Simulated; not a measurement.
# NCOH5, r2SCAN: a self-consistent calculation at fixed positions

Program: an electronic-structure code (development build), plane waves with its own PAW datasets. The system is an isolated atom, molecule or cluster in a periodic box.

## Input

Lengths are in Å, energies in eV and positions fractional. Keys for the starting density, mixing and convergence are left out.

```yaml
crystal:
  lattice:
    - [13.097783, 0.0, 0.0]
    - [0.0, 12.768641, 0.0]
    - [0.0, 0.0, 11.949133]
  atoms:
    - { symbol: "N", position: [0.54011606, 0.556507203, 0.427660231] }
    - { symbol: C, position: [0.532306906, 0.452752839, 0.486807698] }
    - { symbol: O, position: [0.433104807, 0.416992443, 0.484439272] }
    - { symbol: H, position: [0.609844755, 0.586279244, 0.452655298] }
    - { symbol: H, position: [0.488656604, 0.599787562, 0.468035828] }
    - { symbol: H, position: [0.555474765, 0.462461187, 0.572339769] }
    - { symbol: H, position: [0.581287937, 0.400212438, 0.447540371] }
    - { symbol: H, position: [0.390155245, 0.463622036, 0.525441097] }
kpoints:
  mp_grid: { grid: [1, 1, 1], shift: [0.0, 0.0, 0.0] }
magnetization:
  spin_polarized: false
scf:
  occupations: { method: fixed }
  lower_state_search: "off"
hamiltonian:
  pseudopotentials: { kind: paw }
  xc: r2scan
basis:
  ecutwfc: 500
```

## Result

- Free energy: -1284.6233 eV per cell, -160.5779 eV per atom (its zero depends on the PAW datasets)
- Valence electrons: 20
- k-points at the start of the run: 1
- Spin: not polarised

Electrons near each atom are the smooth valence density's integral over a sphere (radii in Å: N 1.02, C 1.06, O 0.95, H 0.66). The spheres may overlap, only waves up to 11 Å⁻¹ are summed, and the values aren't ionic charges.

| Atom | Electrons |
|---|---|
| N 1 | 5.44 |
| C 2 | 4.99 |
| O 3 | 6.05 |
| H 4 | 0.94 |
| H 5 | 1.02 |
| H 6 | 0.93 |
| H 7 | 0.96 |
| H 8 | 1.09 |

Long-wave Fourier components of the smooth valence density, as its integral over the cell times exp(-iG·r), in electrons:

| h k l | d, Å | Re | Im |
|---|---|---|---|
| 1 0 0 | 13.098 | -18.2 | 0.29 |
| 0 1 0 | 12.769 | -17.7 | -2.42 |
| 0 0 1 | 11.949 | -18.6 | -3.45 |
| 1 1 0 | 9.143 | 14.6 | 1.74 |
| 1 -1 0 | 9.143 | 17.6 | -2.47 |
| 1 0 1 | 8.828 | 17.5 | 3.12 |
| 1 0 -1 | 8.828 | 16.4 | -3.26 |
| 0 1 1 | 8.725 | 17.0 | 5.55 |
| 0 1 -1 | 8.725 | 15.8 | -0.51 |
| 1 1 1 | 7.261 | -14.6 | -4.54 |
| 1 1 -1 | 7.261 | -12.5 | 0.46 |
| 1 -1 1 | 7.261 | -16.3 | -0.75 |
| 1 -1 -1 | 7.261 | -16.5 | 5.49 |
| 2 0 0 | 6.549 | 13.6 | -0.62 |

This state isn't known to be the ground state.
